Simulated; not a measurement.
# Co2Sc5C8, a composed functional: a self-consistent calculation at fixed positions

Program: an electronic-structure code (development build), plane waves with its own PAW datasets. The cell is a crystal's, with a point defect. It was generated, and needn't be a real material.

## Input

Lengths are in Å, energies in eV and positions fractional. Keys for the starting density, mixing and convergence are left out.

```yaml
crystal:
  lattice:
    - [5.425259, -0.03163, -0.097188]
    - [2.746835, -6.142862, -0.016279]
    - [1.454511, 0.021024, -5.504891]
  atoms:
    - { symbol: Co, position: [0.24958, 0.015581, 0.742744] }
    - { symbol: Co, position: [0.729994, 0.989898, 0.268981] }
    - { symbol: Sc, position: [0.751911, 0.998928, 0.752818] }
    - { symbol: Sc, position: [0.184889, 0.619803, 0.004381] }
    - { symbol: Sc, position: [0.807791, 0.375174, 0.007064] }
    - { symbol: Sc, position: [0.313308, 0.371652, 0.496526] }
    - { symbol: Sc, position: [0.696747, 0.625188, 0.50234] }
    - { symbol: C, position: [0.527977, 0.756884, 0.914575] }
    - { symbol: C, position: [0.701177, 0.750452, 0.077935] }
    - { symbol: C, position: [0.44907, 0.265453, 0.079241] }
    - { symbol: C, position: [0.319336, 0.244464, 0.906743] }
    - { symbol: C, position: [0.20368, 0.757773, 0.563331] }
    - { symbol: C, position: [0.035845, 0.754977, 0.4149] }
    - { symbol: C, position: [0.795983, 0.243935, 0.414832] }
    - { symbol: C, position: [0.957396, 0.257832, 0.577971] }
kpoints:
  mp_grid: { grid: [4, 3, 4], shift: [0.0, 0.5, 0.5] }
magnetization:
  spin_polarized: false
scf:
  occupations: { method: fermi_dirac }
  lower_state_search: "off"
hamiltonian:
  pseudopotentials: { kind: paw }
  xc: { exchange: { rpw86: 0.65, rpbe: 0.35 }, correlation: pbe }
basis:
  ecutwfc: 420
```

## Result

- Free energy: -23072.9976 eV per cell, -1538.1998 eV per atom (its zero depends on the PAW datasets)
- Energy extrapolated to zero smearing: -23072.8849 eV per cell
- Valence electrons: 121
- k-points at the start of the run: 24
- Spin: not polarised

Electrons near each atom are the smooth valence density's integral over a sphere (radii in Å: Co 1.39, Sc 1.40, C 1.06). The spheres may overlap, only waves up to 11 Å⁻¹ are summed, and the values aren't ionic charges.

| Atom | Electrons |
|---|---|
| Co 1 | 16.93 |
| Co 2 | 16.87 |
| Sc 3 | 9.96 |
| Sc 4 | 9.80 |
| Sc 5 | 9.75 |
| Sc 6 | 9.82 |
| Sc 7 | 9.81 |
| C 8 | 3.98 |
| C 9 | 3.98 |
| C 10 | 4.13 |
| C 11 | 4.13 |
| C 12 | 4.04 |
| C 13 | 4.13 |
| C 14 | 3.96 |
| C 15 | 4.01 |

Long-wave Fourier components of the smooth valence density, as its integral over the cell times exp(-iG·r), in electrons:

| h k l | d, Å | Re | Im |
|---|---|---|---|
| 0 1 0 | 6.127 | 14.4 | -0.80 |
| 0 0 1 | 5.478 | -2.64 | 8.20 |
| 1 1 0 | 4.827 | -4.65 | 8.97 |
| 1 0 0 | 4.779 | -1.92 | 8.55 |
| 1 1 1 | 4.170 | 25.1 | 0.02 |
| 1 0 1 | 4.162 | 22.8 | 0.03 |
| 0 1 -1 | 4.106 | -5.07 | -8.64 |
| 0 1 1 | 4.062 | -0.42 | 8.36 |
| 1 1 -1 | 3.244 | -22.0 | -0.96 |
| 1 2 0 | 3.239 | -4.68 | 5.64 |
| 1 0 -1 | 3.219 | -23.7 | -1.95 |
| 1 -1 0 | 3.195 | 0.69 | 5.77 |
| 0 2 0 | 3.063 | 12.7 | 0.19 |
| 1 2 1 | 3.007 | 1.65 | -0.72 |

This state isn't known to be the ground state.
